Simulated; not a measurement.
# B2Ru3Y, PBE: a self-consistent calculation at fixed positions

Program: an electronic-structure code (development build), plane waves with its own PAW datasets. The cell is a known structure type with other elements put in, then strained and with its atoms displaced. It was generated, and needn't be a real material.

## Input

Lengths are in Å, energies in eV and positions fractional. Keys for the starting density, mixing and convergence are left out.

```yaml
crystal:
  lattice:
    - [2.764612, 4.793559, -0.057572]
    - [-2.609522, 4.704018, -0.060014]
    - [0.001309, -0.036409, 2.963551]
  atoms:
    - { symbol: B, position: [0.292532, 0.396273, 0.970032] }
    - { symbol: B, position: [0.663892, 0.663404, 0.015694] }
    - { symbol: Ru, position: [0.502864, 0.49304, 0.560601] }
    - { symbol: Ru, position: [0.502479, 0.026104, 0.429962] }
    - { symbol: Ru, position: [0.002804, 0.489506, 0.524682] }
    - { symbol: "Y", position: [0.025437, 0.978181, 0.065201] }
kpoints:
  mp_grid: { grid: [4, 4, 6], shift: [0.0, 0.5, 0.0] }
magnetization:
  spin_polarized: false
scf:
  occupations: { method: fermi_dirac }
  lower_state_search: "off"
hamiltonian:
  pseudopotentials: { kind: paw }
  xc: pbe
basis:
  ecutwfc: 420
```

## Result

- Free energy: -21798.2478 eV per cell, -3633.0413 eV per atom (its zero depends on the PAW datasets)
- Energy extrapolated to zero smearing: -21798.1851 eV per cell
- Valence electrons: 65
- k-points at the start of the run: 48
- Spin: not polarised

Electrons near each atom are the smooth valence density's integral over a sphere (radii in Å: B 1.15, Ru 1.40, Y 1.40). The spheres may overlap, only waves up to 11 Å⁻¹ are summed, and the values aren't ionic charges.

| Atom | Electrons |
|---|---|
| B 1 | 3.60 |
| B 2 | 3.25 |
| Ru 3 | 15.78 |
| Ru 4 | 15.54 |
| Ru 5 | 15.78 |
| Y 6 | 9.09 |

Long-wave Fourier components of the smooth valence density, as the integral over the cell of the density times exp(-iG·r), in electrons:

| h k l | d, Å | Re | Im |
|---|---|---|---|
| 1 1 0 | 4.746 | -6.71 | 1.95 |
| 1 0 0 | 4.743 | -6.89 | -1.31 |
| 0 1 0 | 4.610 | -8.09 | -1.88 |
| 0 0 1 | 2.963 | -19.4 | -0.96 |
| 2 1 0 | 2.766 | -2.14 | -2.71 |
| 1 2 0 | 2.688 | -1.66 | 3.29 |
| 1 -1 0 | 2.686 | -2.27 | -1.69 |
| 1 1 -1 | 2.542 | 10.5 | -4.63 |
| 1 0 -1 | 2.525 | 9.76 | -0.83 |
| 0 1 -1 | 2.508 | 10.6 | 12.2 |
| 1 0 1 | 2.501 | 9.76 | -0.79 |
| 1 1 1 | 2.486 | 10.7 | 2.25 |
| 0 1 1 | 2.478 | 10.6 | -6.49 |
| 2 2 0 | 2.373 | 24.4 | -1.58 |

This state isn't known to be the ground state.
